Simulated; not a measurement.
# Ga2V6, a composed functional: a self-consistent calculation at fixed positions

Program: an electronic-structure code (development build), plane waves with its own PAW datasets. The cell is a known structure type with other elements put in, then strained and with its atoms displaced. It was generated, and needn't be a real material.

## Input

Lengths are in Å, energies in eV and positions fractional. Keys for the starting density, mixing and convergence are left out.

```yaml
crystal:
  lattice:
    - [4.609648, -0.027174, 0.025898]
    - [-0.027174, 4.658884, 0.058282]
    - [0.025898, 0.058282, 4.686132]
  atoms:
    - { symbol: Ga, position: [0.008035, 0.006552, 0.005183] }
    - { symbol: Ga, position: [0.496277, 0.491551, 0.506911] }
    - { symbol: V, position: [0.249256, 0.993141, 0.503604] }
    - { symbol: V, position: [0.508206, 0.747422, 0.997992] }
    - { symbol: V, position: [0.750996, 0.997484, 0.502367] }
    - { symbol: V, position: [0.498826, 0.253332, 0.991852] }
    - { symbol: V, position: [0.001389, 0.497048, 0.759395] }
    - { symbol: V, position: [0.994405, 0.498669, 0.251915] }
kpoints:
  mp_grid: { grid: [2, 2, 2], shift: [0, 0, 0] }
magnetization:
  spin_polarized: false
scf:
  occupations: { method: fermi_dirac }
hamiltonian:
  pseudopotentials: { kind: paw }
  xc:
    exchange: pbe
    correlation: pbe
    exx: { coeff: 0.151, omega: 0.266 }
basis:
  ecutwfc: 420
```

## Result

The hybrid ran on the mesh above. Its free energy and density were then corrected to a 4×4×4 mesh, by adding the change that a PBE run showed between the two meshes.

- Free energy: -25036.7426 eV per cell, -3129.5928 eV per atom (its zero depends on the PAW datasets)
- Valence electrons: 104
- k-points at the start of the run: 8
- Spin: not polarised

Electrons near each atom are the smooth valence density's integral over a sphere (radii in Å: Ga 1.40, V 1.40). The spheres may overlap, only waves up to 11 Å⁻¹ are summed, and the values aren't ionic charges.

| Atom | Electrons |
|---|---|
| Ga 1 | 12.80 |
| Ga 2 | 12.79 |
| V 3 | 12.74 |
| V 4 | 12.69 |
| V 5 | 12.72 |
| V 6 | 12.73 |
| V 7 | 12.71 |
| V 8 | 12.70 |

Long-wave Fourier components of the smooth valence density, as its integral over the cell times exp(-iG·r), in electrons:

| h k l | d, Å | Re | Im |
|---|---|---|---|
| 0 0 1 | 4.685 | 0.50 | 1.20 |
| 0 1 0 | 4.658 | -0.40 | -0.70 |
| 1 0 0 | 4.609 | 0.12 | -0.06 |
| 0 1 1 | 3.345 | 0.90 | -0.81 |
| 1 0 1 | 3.304 | 2.08 | -1.19 |
| 1 -1 0 | 3.296 | 2.02 | -0.39 |
| 1 0 -1 | 3.267 | 1.18 | 1.44 |
| 0 1 -1 | 3.262 | 0.09 | -0.02 |
| 1 1 0 | 3.257 | 1.41 | -0.61 |
| 1 -1 -1 | 2.708 | 0.56 | 0.06 |
| 1 1 1 | 2.707 | -1.40 | -1.37 |
| 1 -1 1 | 2.683 | 0.46 | 0.30 |
| 1 1 -1 | 2.643 | -0.28 | -1.56 |
| 0 0 2 | 2.342 | 29.1 | 0.12 |

This state isn't known to be the ground state.
